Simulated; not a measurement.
# TiBr6, PBE: a self-consistent calculation at fixed positions

Program: an electronic-structure code (development build), plane waves with its own PAW datasets. The system is an isolated atom, molecule or cluster in a periodic box.

## Input

Lengths are in Å, energies in eV and positions fractional. Keys for the starting density, mixing and convergence are left out.

```yaml
crystal:
  lattice:
    - [14.423583, 0.0, 0.0]
    - [0.0, 13.69169, 0.0]
    - [0.0, 0.0, 13.382216]
  atoms:
    - { symbol: Ti, position: [0.498860542, 0.506384506, 0.508292237] }
    - { symbol: Br, position: [0.467929967, 0.397996281, 0.343554723] }
    - { symbol: Br, position: [0.48175151, 0.664210652, 0.383420929] }
    - { symbol: Br, position: [0.534770718, 0.608003924, 0.656445277] }
    - { symbol: Br, position: [0.51590266, 0.335789348, 0.607652683] }
    - { symbol: Br, position: [0.681249552, 0.496648762, 0.449917813] }
    - { symbol: Br, position: [0.318750448, 0.502514846, 0.550131399] }
kpoints:
  mp_grid: { grid: [1, 1, 1], shift: [0.0, 0.0, 0.0] }
magnetization:
  spin_polarized: false
scf:
  occupations: { method: gaussian, width: 0.1184 }
  lower_state_search: "off"
hamiltonian:
  pseudopotentials: { kind: paw }
  xc: pbe
basis:
  ecutwfc: 420
```

## Result

- Free energy: -19202.1591 eV per cell, -2743.1656 eV per atom (its zero depends on the PAW datasets)
- Energy extrapolated to zero smearing: -19202.0677 eV per cell
- Valence electrons: 54
- k-points at the start of the run: 1
- Spin: not polarised

Electrons near each atom are the smooth valence density's integral over a sphere (radii in Å: Ti 1.40, Br 1.40). The spheres may overlap, only waves up to 11 Å⁻¹ are summed, and the values aren't ionic charges.

| Atom | Electrons |
|---|---|
| Ti 1 | 10.49 |
| Br 2 | 5.87 |
| Br 3 | 5.87 |
| Br 4 | 5.96 |
| Br 5 | 5.88 |
| Br 6 | 5.87 |
| Br 7 | 5.89 |

Long-wave Fourier components of the smooth valence density, as its integral over the cell times exp(-iG·r), in electrons:

| h k l | d, Å | Re | Im |
|---|---|---|---|
| 1 0 0 | 14.424 | -43.8 | -0.07 |
| 0 1 0 | 13.692 | -42.4 | 0.62 |
| 0 0 1 | 13.382 | -41.9 | 0.29 |
| 1 1 0 | 9.930 | 32.9 | -0.52 |
| 1 -1 0 | 9.930 | 33.3 | 0.67 |
| 1 0 1 | 9.810 | 33.5 | -0.22 |
| 1 0 -1 | 9.810 | 32.5 | 0.35 |
| 0 1 1 | 9.570 | 34.4 | -0.63 |
| 0 1 -1 | 9.570 | 33.4 | -0.01 |
| 1 1 1 | 7.974 | -27.9 | 0.38 |
| 1 1 -1 | 7.974 | -24.0 | 0.11 |
| 1 -1 1 | 7.974 | -26.3 | 0.08 |
| 1 -1 -1 | 7.974 | -24.9 | -0.85 |
| 2 0 0 | 7.212 | 25.4 | 0.15 |

This state isn't known to be the ground state.
